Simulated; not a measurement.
# Ni2Sc2C4, a composed functional: a self-consistent calculation at fixed positions

Program: an electronic-structure code (development build), plane waves with its own PAW datasets. The cell is a known structure type with other elements put in, at an estimated volume. It was generated, and needn't be a real material.

## Input

Lengths are in Å, energies in eV and positions fractional. Keys for the starting density, mixing and convergence are left out.

```yaml
crystal:
  lattice:
    - [3.107757, 0.0, 0.0]
    - [1.55383, 2.691483, 0.0]
    - [0.0, 0.0, 11.02335]
  atoms:
    - { symbol: Ni, position: [0.6666, 0.6667, 0.25] }
    - { symbol: Ni, position: [0.3333, 0.3333, 0.75] }
    - { symbol: Sc, position: [0.0, 0.0, 0.0] }
    - { symbol: Sc, position: [0.0, 0.0, 0.5] }
    - { symbol: C, position: [0.6666, 0.6667, 0.08943] }
    - { symbol: C, position: [0.3333, 0.3333, 0.58943] }
    - { symbol: C, position: [0.6666, 0.6667, 0.41057] }
    - { symbol: C, position: [0.3333, 0.3334, 0.91057] }
kpoints:
  mp_grid: { grid: [7, 7, 2], shift: [0.0, 0.0, 0.5] }
magnetization:
  spin_polarized: false
scf:
  occupations: { method: fermi_dirac }
  lower_state_search: "off"
hamiltonian:
  pseudopotentials: { kind: paw }
  xc: { exchange: { b88: 0.22, rpw86: 0.78 }, correlation: pbe }
basis:
  ecutwfc: 420
```

## Result

- Free energy: -17035.3753 eV per cell, -2129.4219 eV per atom (its zero depends on the PAW datasets)
- Energy extrapolated to zero smearing: -17035.2847 eV per cell
- Valence electrons: 74
- k-points at the start of the run: 49
- Spin: not polarised

Electrons near each atom are the smooth valence density's integral over a sphere (radii in Å: Ni 1.38, Sc 1.40, C 1.06). The spheres may overlap, only waves up to 11 Å⁻¹ are summed, and the values aren't ionic charges.

| Atom | Electrons |
|---|---|
| Ni 1 | 18.11 |
| Ni 2 | 18.11 |
| Sc 3 | 10.95 |
| Sc 4 | 10.95 |
| C 5 | 3.94 |
| C 6 | 3.94 |
| C 7 | 3.94 |
| C 8 | 3.94 |

Long-wave Fourier components of the smooth valence density, as the integral over the cell of the density times exp(-iG·r), in electrons:

| h k l | d, Å | Re | Im |
|---|---|---|---|
| 0 0 2 | 5.512 | -8.50 | 0.00 |
| 0 0 4 | 2.756 | 32.6 | 0.00 |
| 0 1 0 | 2.692 | -5.37 | 0.00 |
| 1 0 0 | 2.691 | -5.38 | -0.01 |
| 1 1 0 | 2.691 | -5.38 | 0.00 |
| 0 1 1 | 2.615 | 25.5 | 0.00 |
| 0 1 -1 | 2.615 | -25.5 | 0.00 |
| 1 0 1 | 2.615 | 25.5 | 0.01 |
| 1 0 -1 | 2.615 | -25.5 | -0.01 |
| 1 1 1 | 2.615 | -25.5 | -0.01 |
| 1 1 -1 | 2.615 | 25.5 | 0.01 |
| 0 1 2 | 2.418 | 20.9 | 0.00 |
| 0 1 -2 | 2.418 | 20.9 | 0.00 |
| 1 0 2 | 2.418 | 20.9 | 0.00 |

This state isn't known to be the ground state. Spin polarisation was switched off, and a magnetic state may lie much lower.
